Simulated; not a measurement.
# Y4O8Cu4, PBE +U: a self-consistent calculation at fixed positions

Program: an electronic-structure code (development build), plane waves with its own PAW datasets. The cell matches entry 1531596 of the Crystallography Open Database, at 0.965 times its volume per atom.

## Input

Lengths are in Å, energies in eV and positions fractional. Keys for the starting density, mixing and convergence are left out.

```yaml
crystal:
  lattice:
    - [3.49630786, 0.0, 0.0]
    - [-1.74815393, 3.02788738, 0.0]
    - [0.0, 0.0, 22.5327937]
  atoms:
    - { symbol: "Y", position: [0.0, 0.0, 0.0] }
    - { symbol: "Y", position: [0.0, 0.0, 0.5] }
    - { symbol: "Y", position: [0.0, 0.0, 0.25] }
    - { symbol: "Y", position: [0.0, 0.0, 0.75] }
    - { symbol: O, position: [0.3333, 0.6667, 0.04525] }
    - { symbol: O, position: [0.3333, 0.6667, 0.54525] }
    - { symbol: O, position: [0.6666, 0.3333, 0.29525] }
    - { symbol: O, position: [0.6666, 0.3333, 0.79525] }
    - { symbol: O, position: [0.3333, 0.6667, 0.20475] }
    - { symbol: O, position: [0.3333, 0.6667, 0.70475] }
    - { symbol: O, position: [0.6667, 0.3334, 0.45475] }
    - { symbol: O, position: [0.6667, 0.3334, 0.95475] }
    - { symbol: Cu, position: [0.3333, 0.6667, 0.125] }
    - { symbol: Cu, position: [0.3333, 0.6667, 0.625] }
    - { symbol: Cu, position: [0.6666, 0.3333, 0.375] }
    - { symbol: Cu, position: [0.6666, 0.3333, 0.875] }
kpoints:
  mp_grid: { grid: [6, 6, 1], shift: [0.0, 0.0, 0.5] }
magnetization:
  spin_polarized: true
scf:
  occupations: { method: fermi_dirac }
hamiltonian:
  pseudopotentials: { kind: paw }
  xc: pbe
  hubbard:
    projectors: all-electron-ortho-atomic
    sites: [{ species: Cu, l: d, u_eff: 2.05 }]
basis:
  ecutwfc: 420
```

## Result

- Free energy: -46451.8465 eV per cell, -2903.2404 eV per atom (its zero depends on the PAW datasets)
- Energy extrapolated to zero smearing: -46451.8465 eV per cell
- Valence electrons: 168
- k-points at the start of the run: 20
- Spin: collinear, with every site's spin moment under 0.01 μB

Electrons near each atom are the smooth valence density's integral over a sphere (radii in Å: Y 1.40, O 0.95, Cu 1.40). The spheres may overlap, only waves up to 11 Å⁻¹ are summed, and the values aren't ionic charges.

| Atom | Electrons |
|---|---|
| Y 1 | 9.10 |
| Y 2 | 9.10 |
| Y 3 | 9.11 |
| Y 4 | 9.11 |
| O 5 | 5.79 |
| O 6 | 5.79 |
| O 7 | 5.79 |
| O 8 | 5.79 |
| O 9 | 5.79 |
| O 10 | 5.79 |
| O 11 | 5.79 |
| O 12 | 5.79 |
| Cu 13 | 19.16 |
| Cu 14 | 19.16 |
| Cu 15 | 19.16 |
| Cu 16 | 19.16 |

Long-wave Fourier components of the smooth valence density, as its integral over the cell times exp(-iG·r), in electrons:

| h k l | d, Å | Re | Im |
|---|---|---|---|
| 0 0 4 | 5.633 | -16.8 | 0.00 |
| 1 0 0 | 3.028 | -26.2 | -0.01 |
| 1 -1 0 | 3.028 | -26.2 | -0.01 |
| 0 1 0 | 3.028 | -26.2 | 0.00 |
| 1 0 2 | 2.924 | -66.3 | -0.02 |
| 1 0 -2 | 2.924 | 66.3 | 0.02 |
| 1 -1 2 | 2.924 | 66.3 | 0.02 |
| 1 -1 -2 | 2.924 | -66.3 | -0.02 |
| 0 1 2 | 2.924 | 66.3 | 0.00 |
| 0 1 -2 | 2.924 | -66.4 | 0.01 |
| 0 0 8 | 2.817 | 54.3 | 0.00 |
| 1 0 4 | 2.667 | 38.8 | 0.01 |
| 1 0 -4 | 2.667 | 38.8 | 0.00 |
| 1 -1 4 | 2.667 | 38.8 | 0.01 |

This state isn't known to be the ground state.
